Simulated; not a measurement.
# C2B4Li4, PBE: a self-consistent calculation at fixed positions

Program: an electronic-structure code (development build), plane waves with its own PAW datasets. The cell is strained, with displaced atoms. It was generated, and needn't be a real material.

## Input

Lengths are in Å, energies in eV and positions fractional. Keys for the starting density, mixing and convergence are left out.

```yaml
crystal:
  lattice:
    - [4.150295, -0.016688, 0.084933]
    - [-0.016688, 4.079646, -0.087276]
    - [0.145809, -0.149832, 7.118811]
  atoms:
    - { symbol: C, position: [0.001163, 0.506501, 0.219095] }
    - { symbol: C, position: [0.498653, 0.000658, 0.772633] }
    - { symbol: B, position: [0.240071, 0.496921, 0.047576] }
    - { symbol: B, position: [0.497131, 0.747151, 0.943466] }
    - { symbol: B, position: [0.745917, 0.500677, 0.053915] }
    - { symbol: B, position: [0.507899, 0.240312, 0.952471] }
    - { symbol: Li, position: [0.998343, 0.997379, 0.487343] }
    - { symbol: Li, position: [0.50431, 0.513712, 0.505077] }
    - { symbol: Li, position: [0.507495, 0.004456, 0.204271] }
    - { symbol: Li, position: [0.005774, 0.513493, 0.788092] }
kpoints:
  mp_grid: { grid: [4, 5, 3], shift: [0.5, 0.0, 0.0] }
magnetization:
  spin_polarized: false
scf:
  occupations: { method: fermi_dirac }
  lower_state_search: "off"
hamiltonian:
  pseudopotentials: { kind: paw }
  xc: pbe
basis:
  ecutwfc: 420
```

## Result

- Free energy: -1939.9198 eV per cell, -193.9920 eV per atom (its zero depends on the PAW datasets)
- Energy extrapolated to zero smearing: -1939.8890 eV per cell
- Valence electrons: 32
- k-points at the start of the run: 30
- Spin: not polarised

Electrons near each atom are the smooth valence density's integral over a sphere (radii in Å: C 1.06, B 1.15, Li 1.40). The spheres may overlap, only waves up to 11 Å⁻¹ are summed, and the values aren't ionic charges.

| Atom | Electrons |
|---|---|
| C 1 | 3.80 |
| C 2 | 3.74 |
| B 3 | 3.60 |
| B 4 | 3.45 |
| B 5 | 3.48 |
| B 6 | 3.61 |
| Li 7 | 2.46 |
| Li 8 | 2.41 |
| Li 9 | 2.97 |
| Li 10 | 2.87 |

Long-wave Fourier components of the smooth valence density, as its integral over the cell times exp(-iG·r), in electrons:

| h k l | d, Å | Re | Im |
|---|---|---|---|
| 0 0 1 | 7.110 | 7.41 | -0.01 |
| 1 0 0 | 4.148 | -3.89 | 0.14 |
| 0 1 0 | 4.077 | -3.80 | 0.44 |
| 1 0 1 | 3.648 | -3.10 | -3.13 |
| 0 1 -1 | 3.603 | -3.16 | -2.80 |
| 0 0 2 | 3.555 | 0.80 | -0.25 |
| 1 0 -1 | 3.521 | -3.42 | 2.93 |
| 0 1 1 | 3.474 | -3.43 | 2.22 |
| 1 -1 0 | 2.917 | -4.75 | -0.07 |
| 1 1 0 | 2.898 | -4.54 | 0.33 |
| 1 -1 1 | 2.756 | -5.17 | -0.26 |
| 1 0 2 | 2.755 | -1.85 | -0.31 |
| 0 1 -2 | 2.737 | -1.71 | -1.20 |
| 1 1 -1 | 2.685 | -4.99 | 0.38 |

This state isn't known to be the ground state.
